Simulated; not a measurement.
# O6Cr2, r2SCAN +U: a self-consistent calculation at fixed positions

Program: an electronic-structure code (development build), plane waves with its own PAW datasets. The cell is strained, with displaced atoms. It was generated, and needn't be a real material.

## Input

Lengths are in Å, energies in eV and positions fractional. Keys for the starting density, mixing and convergence are left out.

```yaml
crystal:
  lattice:
    - [2.34254843, 4.38131764, -0.01783337]
    - [2.47310532, -4.45438495, 0.04412142]
    - [-0.03152479, 0.04158074, -5.89042787]
  atoms:
    - { symbol: O, position: [0.13340949, 0.44404643, 0.75393536] }
    - { symbol: O, position: [0.44783656, 0.12651781, 0.24678141] }
    - { symbol: Cr, position: [0.90276925, 0.11651337, 0.75169074] }
    - { symbol: Cr, position: [0.08642187, 0.90164721, 0.25798883] }
    - { symbol: O, position: [0.86680625, 0.86768486, 0.99877971] }
    - { symbol: O, position: [0.87306676, 0.87211801, 0.50997137] }
    - { symbol: O, position: [0.66806533, 0.21478433, 0.75071429] }
    - { symbol: O, position: [0.21165798, 0.64741205, 0.24356791] }
kpoints:
  mp_grid: { grid: [4, 4, 3], shift: [0.0, 0.0, 0.0] }
magnetization:
  spin_polarized: true
scf:
  occupations: { method: fermi_dirac }
hamiltonian:
  pseudopotentials: { kind: paw }
  xc: r2scan
  hubbard:
    projectors: all-electron-ortho-atomic
    sites: [{ species: Cr, l: d, u_eff: 1.68 }]
    double_counting: amf
basis:
  ecutwfc: 500
```

## Result

- Free energy: -10169.5773 eV per cell, -1271.1972 eV per atom (its zero depends on the PAW datasets)
- Energy extrapolated to zero smearing: -10169.5746 eV per cell
- Valence electrons: 64
- k-points at the start of the run: 26
- Spin: collinear, with every site's spin moment under 0.01 μB

Electrons near each atom are the smooth valence density's integral over a sphere (radii in Å: O 0.95, Cr 1.40). The spheres may overlap, only waves up to 11 Å⁻¹ are summed, and the values aren't ionic charges.

| Atom | Electrons |
|---|---|
| O 1 | 6.01 |
| O 2 | 5.75 |
| Cr 3 | 17.27 |
| Cr 4 | 15.99 |
| O 5 | 5.64 |
| O 6 | 5.71 |
| O 7 | 5.84 |
| O 8 | 5.53 |

Long-wave Fourier components of the smooth valence density, as the integral over the cell of the density times exp(-iG·r), in electrons:

| h k l | d, Å | Re | Im |
|---|---|---|---|
| 0 0 1 | 5.890 | 0.06 | 0.34 |
| 1 -1 0 | 4.416 | 3.35 | 1.31 |
| 0 1 0 | 4.281 | 20.9 | 0.34 |
| 1 0 0 | 4.175 | 22.4 | 2.18 |
| 1 -1 1 | 3.557 | -24.9 | -0.52 |
| 1 -1 -1 | 3.510 | 23.8 | 1.92 |
| 0 1 -1 | 3.490 | -19.5 | 4.11 |
| 0 1 1 | 3.437 | 18.2 | -4.54 |
| 1 0 -1 | 3.410 | 17.3 | -3.90 |
| 1 0 1 | 3.402 | -18.2 | 4.22 |
| 0 0 2 | 2.945 | -26.6 | 0.33 |
| 1 -2 0 | 2.546 | 4.69 | -16.0 |
| 2 -1 0 | 2.479 | 6.47 | 13.3 |
| 1 -1 2 | 2.466 | 13.4 | -0.86 |

This state isn't known to be the ground state.
